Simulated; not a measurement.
# Ba2Mn4O6, r2SCAN: a self-consistent calculation at fixed positions

Program: an electronic-structure code (development build), plane waves with its own PAW datasets. The cell matches entry 2002227 of the Crystallography Open Database, at 1.010 times its volume per atom.

## Input

Lengths are in Å, energies in eV and positions fractional. Keys for the starting density, mixing and convergence are left out.

```yaml
crystal:
  lattice:
    - [-11.0032429, 4.39949121, 3.56373838]
    - [5.50162145, -2.19974561, 1.78186919]
    - [5.50162145, 2.19974561, -1.78186919]
  atoms:
    - { symbol: Ba, position: [0.25, 0.5, 0.0] }
    - { symbol: Ba, position: [0.75, 0.5, 0.0] }
    - { symbol: Mn, position: [0.25, 0.1883, 0.6883] }
    - { symbol: Mn, position: [0.75, 0.1883, 0.6883] }
    - { symbol: Mn, position: [0.25, 0.8117, 0.3117] }
    - { symbol: Mn, position: [0.75, 0.8117, 0.3117] }
    - { symbol: O, position: [0.0, 0.203, 0.203] }
    - { symbol: O, position: [0.5, 0.203, 0.203] }
    - { symbol: O, position: [0.0, 0.797, 0.797] }
    - { symbol: O, position: [0.5, 0.797, 0.797] }
    - { symbol: O, position: [0.25, 0.0, 0.5] }
    - { symbol: O, position: [0.75, 0.0, 0.5] }
kpoints:
  mp_grid: { grid: [3, 5, 5], shift: [0.5, 0.5, 0.5] }
magnetization:
  spin_polarized: true
scf:
  occupations: { method: fermi_dirac }
hamiltonian:
  pseudopotentials: { kind: paw }
  xc: r2scan
basis:
  ecutwfc: 500
```

## Result

- Free energy: -30967.6689 eV per cell, -2580.6391 eV per atom (its zero depends on the PAW datasets)
- Energy extrapolated to zero smearing: -30967.6689 eV per cell
- Valence electrons: 116
- k-points at the start of the run: 38 (the crystal's symmetry wasn't imposed)
- Spin: collinear
- Total spin moment of the cell: about 0.0 μB

Electrons near each atom are the smooth valence density's integral over a sphere (radii in Å: Ba 1.40, Mn 1.40, O 0.95). The spheres may overlap, only waves up to 11 Å⁻¹ are summed, and the values aren't ionic charges. The spin moments are the program's own, from other spheres that don't overlap.

| Atom | Electrons | Spin moment, μB |
|---|---|---|
| Ba 1 | 7.40 | 0.00 |
| Ba 2 | 7.40 | 0.00 |
| Mn 3 | 14.25 | 3.97 |
| Mn 4 | 14.25 | -3.97 |
| Mn 5 | 14.25 | -3.97 |
| Mn 6 | 14.25 | 3.97 |
| O 7 | 5.69 | 0.00 |
| O 8 | 5.69 | 0.00 |
| O 9 | 5.69 | 0.00 |
| O 10 | 5.69 | 0.00 |
| O 11 | 5.68 | 0.00 |
| O 12 | 5.68 | 0.00 |

Long-wave Fourier components of the smooth valence density, as its integral over the cell times exp(-iG·r), in electrons:

| h k l | d, Å | Re | Im |
|---|---|---|---|
| 2 -1 -1 | 5.502 | -30.9 | 0.00 |
| 2 -1 0 | 4.085 | -11.8 | 0.00 |
| 0 0 1 | 4.085 | -11.8 | 0.00 |
| 0 1 0 | 3.390 | 23.9 | 0.00 |
| 2 0 -1 | 3.390 | 23.9 | 0.00 |
| 4 -2 -1 | 2.817 | 20.3 | 0.00 |
| 2 -1 -2 | 2.817 | 20.3 | 0.00 |
| 0 1 -1 | 2.769 | -36.7 | 0.00 |
| 2 0 0 | 2.769 | -36.7 | 0.00 |
| 4 -2 -2 | 2.751 | 21.8 | 0.00 |
| 2 -2 -1 | 2.556 | -43.7 | 0.00 |
| 4 -1 -2 | 2.556 | -43.7 | 0.00 |
| 2 -2 0 | 2.474 | 0.91 | 0.00 |
| 2 0 -2 | 2.474 | 0.91 | 0.00 |

This state isn't known to be the ground state.
